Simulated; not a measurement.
# O3Zr2Rb2, r2SCAN: a self-consistent calculation at fixed positions

Program: an electronic-structure code (development build), plane waves with its own PAW datasets. The cell is a known structure type with other elements put in, then strained and with its atoms displaced. It was generated, and needn't be a real material.

## Input

Lengths are in Å, energies in eV and positions fractional. Keys for the starting density, mixing and convergence are left out.

```yaml
crystal:
  lattice:
    - [2.990337, 5.166123, -0.006282]
    - [-2.989156, 5.165441, -0.006635]
    - [-0.000102, -3.45002, 4.95258]
  atoms:
    - { symbol: O, position: [0.995671, 0.993217, 0.50829] }
    - { symbol: O, position: [0.497287, 0.988138, 0.487996] }
    - { symbol: O, position: [0.979335, 0.510912, 0.492702] }
    - { symbol: Zr, position: [0.231215, 0.228857, 0.691713] }
    - { symbol: Zr, position: [0.781737, 0.770589, 0.308167] }
    - { symbol: Rb, position: [0.001111, 0.987526, 0.97984] }
    - { symbol: Rb, position: [0.497203, 0.49057, 0.508124] }
kpoints:
  mp_grid: { grid: [4, 4, 4], shift: [0.0, 0.0, 0.5] }
magnetization:
  spin_polarized: false
scf:
  occupations: { method: cold, width: 0.0463 }
  lower_state_search: "off"
hamiltonian:
  pseudopotentials: { kind: paw }
  xc: r2scan
basis:
  ecutwfc: 500
```

## Result

- Free energy: -16656.8247 eV per cell, -2379.5464 eV per atom (its zero depends on the PAW datasets)
- Energy extrapolated to zero smearing: -16656.8259 eV per cell
- Valence electrons: 60
- k-points at the start of the run: 32
- Spin: not polarised

Electrons near each atom are the smooth valence density's integral over a sphere (radii in Å: O 0.95, Zr 1.40, Rb 1.40). The spheres may overlap, only waves up to 11 Å⁻¹ are summed, and the values aren't ionic charges.

| Atom | Electrons |
|---|---|
| O 1 | 5.86 |
| O 2 | 5.78 |
| O 3 | 5.81 |
| Zr 4 | 10.21 |
| Zr 5 | 10.71 |
| Rb 6 | 7.53 |
| Rb 7 | 7.53 |

Long-wave Fourier components of the smooth valence density, as its integral over the cell times exp(-iG·r), in electrons:

| h k l | d, Å | Re | Im |
|---|---|---|---|
| 0 0 1 | 4.948 | -22.3 | 0.73 |
| 1 0 0 | 4.886 | 8.05 | 0.52 |
| 0 1 0 | 4.884 | 7.61 | 1.15 |
| 1 1 -1 | 4.883 | 6.75 | -1.71 |
| 1 0 -1 | 4.248 | -9.15 | -0.95 |
| 0 1 -1 | 4.248 | -9.12 | -0.82 |
| 1 1 0 | 4.235 | -8.93 | 1.06 |
| 1 1 -2 | 3.018 | 13.9 | 0.82 |
| 1 0 1 | 3.014 | 13.6 | -0.35 |
| 0 1 1 | 3.014 | 13.7 | 0.12 |
| 1 -1 0 | 2.990 | 15.6 | -1.77 |
| 2 1 -1 | 2.985 | 15.4 | -0.80 |
| 1 2 -1 | 2.984 | 15.5 | 0.32 |
| 0 1 -2 | 2.577 | 9.55 | -0.23 |

This state isn't known to be the ground state.
